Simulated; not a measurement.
# Tb2H4Ru, a composed functional: a self-consistent calculation at fixed positions

Program: an electronic-structure code (development build), plane waves with its own PAW datasets. The cell is a crystal's, with a point defect. It was generated, and needn't be a real material.

## Input

Lengths are in Å, energies in eV and positions fractional. Keys for the starting density, mixing and convergence are left out.

```yaml
crystal:
  lattice:
    - [-2.763218, 5.484407, 2.620919]
    - [2.772475, -0.065422, 2.76102]
    - [2.727298, 2.734366, -0.020245]
  atoms:
    - { symbol: Tb, position: [0.002559, 0.022361, 0.994966] }
    - { symbol: Tb, position: [0.492988, 0.610154, 0.976019] }
    - { symbol: H, position: [0.081684, 0.393062, 0.258864] }
    - { symbol: H, position: [0.611926, 0.810552, 0.36075] }
    - { symbol: H, position: [0.387084, 0.107608, 0.760482] }
    - { symbol: H, position: [0.9262, 0.658555, 0.712297] }
    - { symbol: Ru, position: [0.236748, 0.825145, 0.329816] }
kpoints:
  mp_grid: { grid: [3, 5, 6], shift: [0.0, 0.5, 0.0] }
magnetization:
  spin_polarized: false
scf:
  occupations: { method: fermi_dirac }
  lower_state_search: "off"
hamiltonian:
  pseudopotentials: { kind: paw }
  xc: { exchange: slater, correlation: pbe }
total_charge: 1
basis:
  ecutwfc: 420
```

## Result

- Free energy: -25091.3529 eV per cell, -3584.4790 eV per atom (its zero depends on the PAW datasets)
- Energy extrapolated to zero smearing: -25090.6740 eV per cell
- Valence electrons: 57
- k-points at the start of the run: 46
- Spin: not polarised

Electrons near each atom are the smooth valence density's integral over a sphere (radii in Å: Tb 1.40, H 0.66, Ru 1.40). The spheres may overlap, only waves up to 11 Å⁻¹ are summed, and the values aren't ionic charges.

| Atom | Electrons |
|---|---|
| Tb 1 | 17.19 |
| Tb 2 | 17.11 |
| H 3 | 0.55 |
| H 4 | 0.60 |
| H 5 | 0.62 |
| H 6 | 0.58 |
| Ru 7 | 15.56 |

Long-wave Fourier components of the smooth valence density, as its integral over the cell times exp(-iG·r), in electrons:

| h k l | d, Å | Re | Im |
|---|---|---|---|
| 1 0 0 | 6.264 | 1.40 | -15.1 |
| 0 1 0 | 3.352 | 7.50 | 16.1 |
| 1 0 1 | 3.329 | -9.08 | 1.43 |
| 0 1 1 | 3.306 | 7.65 | -3.64 |
| 1 -1 0 | 3.240 | 12.3 | 4.26 |
| 0 0 1 | 3.170 | 18.6 | -6.65 |
| 1 1 1 | 3.139 | 14.6 | -13.6 |
| 2 0 0 | 3.132 | 15.1 | -1.06 |
| 2 0 1 | 2.753 | 21.9 | 11.3 |
| 1 -1 -1 | 2.747 | 25.0 | 2.39 |
| 1 1 0 | 2.735 | 25.1 | -11.7 |
| 2 -1 0 | 2.561 | -2.45 | 0.58 |
| 1 0 -1 | 2.502 | 6.66 | 4.54 |
| 2 1 1 | 2.481 | -5.15 | 8.48 |

This state isn't known to be the ground state.
